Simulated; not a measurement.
# MgGa8N9, PBE: a self-consistent calculation at fixed positions

Program: an electronic-structure code (development build), plane waves with its own PAW datasets. The cell is a slab in vacuum. It was generated, and needn't be a real material.

## Input

Lengths are in Å, energies in eV and positions fractional. Keys for the starting density, mixing and convergence are left out.

```yaml
crystal:
  lattice:
    - [9.74115014, 0.0, 0.0]
    - [-4.87057507, 8.43608348, 0.0]
    - [0.0, 0.0, 12.0]
  atoms:
    - { symbol: Mg, position: [0.0, 0.0, 0.5] }
    - { symbol: Ga, position: [0.0, 0.333333333, 0.5] }
    - { symbol: Ga, position: [0.0, 0.666666667, 0.5] }
    - { symbol: Ga, position: [0.333333333, 0.0, 0.5] }
    - { symbol: Ga, position: [0.333333333, 0.333333333, 0.5] }
    - { symbol: Ga, position: [0.333333333, 0.666666667, 0.5] }
    - { symbol: Ga, position: [0.666666667, 0.0, 0.5] }
    - { symbol: Ga, position: [0.666666667, 0.333333333, 0.5] }
    - { symbol: Ga, position: [0.666666667, 0.666666667, 0.5] }
    - { symbol: "N", position: [0.111111111, 0.222222222, 0.5], spin: 0.3333 }
    - { symbol: "N", position: [0.111111111, 0.555555556, 0.5] }
    - { symbol: "N", position: [0.111111111, 0.888888889, 0.5], spin: 0.3333 }
    - { symbol: "N", position: [0.444444444, 0.222222222, 0.5] }
    - { symbol: "N", position: [0.444444444, 0.555555556, 0.5] }
    - { symbol: "N", position: [0.444444444, 0.888888889, 0.5] }
    - { symbol: "N", position: [0.777777778, 0.222222222, 0.5] }
    - { symbol: "N", position: [0.777777778, 0.555555556, 0.5] }
    - { symbol: "N", position: [0.777777778, 0.888888889, 0.5], spin: 0.3333 }
kpoints:
  mp_grid: { grid: [2, 2, 1], shift: [0.0, 0.0, 0.0] }
magnetization:
  spin_polarized: true
scf:
  occupations: { method: fermi_dirac }
hamiltonian:
  pseudopotentials: { kind: paw }
  xc: pbe
basis:
  ecutwfc: 420
```

## Result

- Free energy: -35644.0840 eV per cell, -1980.2269 eV per atom (its zero depends on the PAW datasets)
- Energy extrapolated to zero smearing: -35643.9644 eV per cell
- Valence electrons: 159
- k-points at the start of the run: 2
- Spin: collinear
- Total spin moment of the cell: about 0.6 μB

Electrons near each atom are the smooth valence density's integral over a sphere (radii in Å: Mg 1.40, Ga 1.40, N 1.02). The spheres may overlap, only waves up to 11 Å⁻¹ are summed, and the values aren't ionic charges. The spin moments are the program's own, from other spheres that don't overlap.

| Atom | Electrons | Spin moment, μB |
|---|---|---|
| Mg 1 | 10.15 | 0.00 |
| Ga 2 | 12.80 | 0.00 |
| Ga 3 | 12.80 | 0.00 |
| Ga 4 | 12.80 | 0.00 |
| Ga 5 | 12.80 | 0.00 |
| Ga 6 | 12.79 | 0.00 |
| Ga 7 | 12.80 | 0.00 |
| Ga 8 | 12.80 | 0.00 |
| Ga 9 | 12.80 | 0.00 |
| N 10 | 4.92 | 0.09 |
| N 11 | 4.95 | 0.02 |
| N 12 | 4.92 | 0.09 |
| N 13 | 4.95 | 0.02 |
| N 14 | 4.95 | 0.02 |
| N 15 | 4.95 | 0.02 |
| N 16 | 4.95 | 0.02 |
| N 17 | 4.95 | 0.02 |
| N 18 | 4.92 | 0.09 |

Long-wave Fourier components of the smooth valence density, as its integral over the cell times exp(-iG·r), in electrons:

| h k l | d, Å | Re | Im |
|---|---|---|---|
| 0 0 1 | 12.000 | -155 | 0.00 |
| 0 1 0 | 8.436 | -2.76 | 0.03 |
| 1 0 0 | 8.436 | -2.76 | -0.03 |
| 1 -1 0 | 8.436 | -2.76 | 0.03 |
| 0 1 1 | 6.901 | 2.67 | -0.03 |
| 0 1 -1 | 6.901 | 2.67 | -0.03 |
| 1 0 1 | 6.901 | 2.67 | 0.03 |
| 1 0 -1 | 6.901 | 2.67 | 0.03 |
| 1 -1 1 | 6.901 | 2.67 | -0.03 |
| 1 -1 -1 | 6.901 | 2.67 | -0.03 |
| 0 0 2 | 6.000 | 143 | 0.00 |
| 0 1 2 | 4.889 | -2.41 | 0.02 |
| 0 1 -2 | 4.889 | -2.41 | 0.02 |
| 1 0 2 | 4.889 | -2.41 | -0.02 |

This state isn't known to be the ground state.
